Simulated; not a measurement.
# K2Sn2Sb2, r2SCAN with spin-orbit coupling: a self-consistent calculation at fixed positions

Program: an electronic-structure code (development build), plane waves with its own PAW datasets. The cell matches entry 1008470 of the Crystallography Open Database, at 0.992 times its volume per atom.

## Input

Lengths are in Å, energies in eV and positions fractional. Keys for the starting density, mixing and convergence are left out.

```yaml
crystal:
  lattice:
    - [2.168847, 3.756552, 0.0]
    - [-2.168847, 3.756552, 0.0]
    - [0.0, 0.0, 13.103823]
  atoms:
    - { symbol: K, position: [0.3333, 0.3334, 0.7018] }
    - { symbol: K, position: [0.6666, 0.6667, 0.2018] }
    - { symbol: Sn, position: [0.0, 0.0, 0.0] }
    - { symbol: Sn, position: [0.0, 0.0, 0.5] }
    - { symbol: Sb, position: [0.3333, 0.3334, 0.3923] }
    - { symbol: Sb, position: [0.6666, 0.6667, 0.8923] }
kpoints:
  mp_grid: { grid: [5, 5, 2], shift: [0.0, 0.0, 0.5] }
magnetization:
  noncollinear: true
  spin_orbit: true
scf:
  occupations: { method: fermi_dirac }
hamiltonian:
  pseudopotentials: { kind: paw_fr }
  xc: r2scan
basis:
  ecutwfc: 500
```

## Result

- Free energy: -28120.0097 eV per cell, -4686.6683 eV per atom (its zero depends on the PAW datasets)
- Energy extrapolated to zero smearing: -28120.0089 eV per cell
- Valence electrons: 76
- k-points at the start of the run: 15
- Spin: spinor wavefunctions, with every site's spin moment under 0.01 μB

Electrons near each atom are the smooth valence density's integral over a sphere (radii in Å: K 1.40, Sn 1.40, Sb 1.40). The spheres may overlap, only waves up to 11 Å⁻¹ are summed, and the values aren't ionic charges.

| Atom | Electrons |
|---|---|
| K 1 | 7.83 |
| K 2 | 7.83 |
| Sn 3 | 12.23 |
| Sn 4 | 12.23 |
| Sb 5 | 13.18 |
| Sb 6 | 13.18 |

Long-wave Fourier components of the smooth valence density, as its integral over the cell times exp(-iG·r), in electrons:

| h k l | d, Å | Re | Im |
|---|---|---|---|
| 0 0 2 | 6.552 | 17.6 | 17.1 |
| 0 1 0 | 3.757 | 2.92 | 0.01 |
| 1 0 0 | 3.757 | 2.92 | -0.01 |
| 1 1 0 | 3.757 | 2.93 | 0.00 |
| 0 1 1 | 3.611 | -1.53 | 16.9 |
| 0 1 -1 | 3.611 | 1.54 | 16.9 |
| 1 0 1 | 3.611 | -1.54 | 16.9 |
| 1 0 -1 | 3.611 | 1.53 | 16.9 |
| 1 1 1 | 3.611 | 1.54 | -16.9 |
| 1 1 -1 | 3.611 | -1.54 | -16.9 |
| 0 0 4 | 3.276 | 3.92 | 17.8 |
| 0 1 2 | 3.259 | 19.9 | -6.37 |
| 0 1 -2 | 3.259 | 19.9 | 6.37 |
| 1 0 2 | 3.259 | 19.9 | -6.37 |

This state isn't known to be the ground state.
